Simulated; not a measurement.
# CmO2, PBEsol +U: a self-consistent calculation at fixed positions

Program: an electronic-structure code (development build), plane waves with its own PAW datasets. The cell is a known structure type with other elements put in, at an estimated volume. It was generated, and needn't be a real material.

## Input

Lengths are in Å, energies in eV and positions fractional. Keys for the starting density, mixing and convergence are left out.

```yaml
crystal:
  lattice:
    - [0.0, 2.68707266, 2.68707266]
    - [2.68707266, 0.0, 2.68707266]
    - [2.68707266, 2.68707266, 0.0]
  atoms:
    - { symbol: Cm, position: [0.0, 0.0, 0.0], spin: 6.0 }
    - { symbol: O, position: [0.25, 0.25, 0.25] }
    - { symbol: O, position: [0.75, 0.75, 0.75] }
kpoints:
  mp_grid: { grid: [6, 6, 6], shift: [0.0, 0.0, 0.0] }
magnetization:
  spin_polarized: true
scf:
  occupations: { method: fermi_dirac }
hamiltonian:
  pseudopotentials: { kind: paw }
  xc: pbesol
  hubbard:
    projectors: all-electron-ortho-atomic
    sites: [{ species: Cm, l: f, u_eff: 3.32 }]
basis:
  ecutwfc: 420
```

## Result

- Free energy: -17118.1352 eV per cell, -5706.0451 eV per atom (its zero depends on the PAW datasets)
- Energy extrapolated to zero smearing: -17118.1050 eV per cell
- Valence electrons: 30
- k-points at the start of the run: 16
- Spin: collinear
- Total spin moment of the cell: about 6.0 μB

Electrons near each atom are the smooth valence density's integral over a sphere (radii in Å: Cm 1.40, O 0.95). The spheres may overlap, only waves up to 11 Å⁻¹ are summed, and the values aren't ionic charges. The spin moments are the program's own, from other spheres that don't overlap.

| Atom | Electrons | Spin moment, μB |
|---|---|---|
| Cm 1 | 15.51 | 6.03 |
| O 2 | 5.66 | -0.27 |
| O 3 | 5.66 | -0.27 |

Eigenvalues of the Hubbard occupation matrices (spin up; spin down):

- Cm 1 5f: 0.78 0.97 0.97 0.97 1.00 1.00 1.00; 0.02 0.02 0.02 0.03 0.03 0.03 0.09

Long-wave Fourier components of the smooth valence density, as its integral over the cell times exp(-iG·r), in electrons:

| h k l | d, Å | Re | Im |
|---|---|---|---|
| 0 0 1 | 3.103 | 9.89 | 0.00 |
| 0 1 0 | 3.103 | 9.89 | 0.00 |
| 1 0 0 | 3.103 | 9.89 | 0.00 |
| 1 1 1 | 3.103 | 9.89 | 0.00 |
| 0 1 1 | 2.687 | 0.12 | 0.00 |
| 1 0 1 | 2.687 | 0.12 | 0.00 |
| 1 1 0 | 2.687 | 0.12 | 0.00 |
| 0 1 -1 | 1.900 | 10.5 | 0.00 |
| 1 0 -1 | 1.900 | 10.5 | 0.00 |
| 1 1 2 | 1.900 | 10.5 | 0.00 |
| 1 2 1 | 1.900 | 10.5 | 0.00 |
| 1 -1 0 | 1.900 | 10.5 | 0.00 |
| 2 1 1 | 1.900 | 10.5 | 0.00 |
| 0 1 2 | 1.620 | 3.35 | 0.00 |

This state isn't known to be the ground state. An open f shell has many self-consistent states, and a run often ends in a higher one.
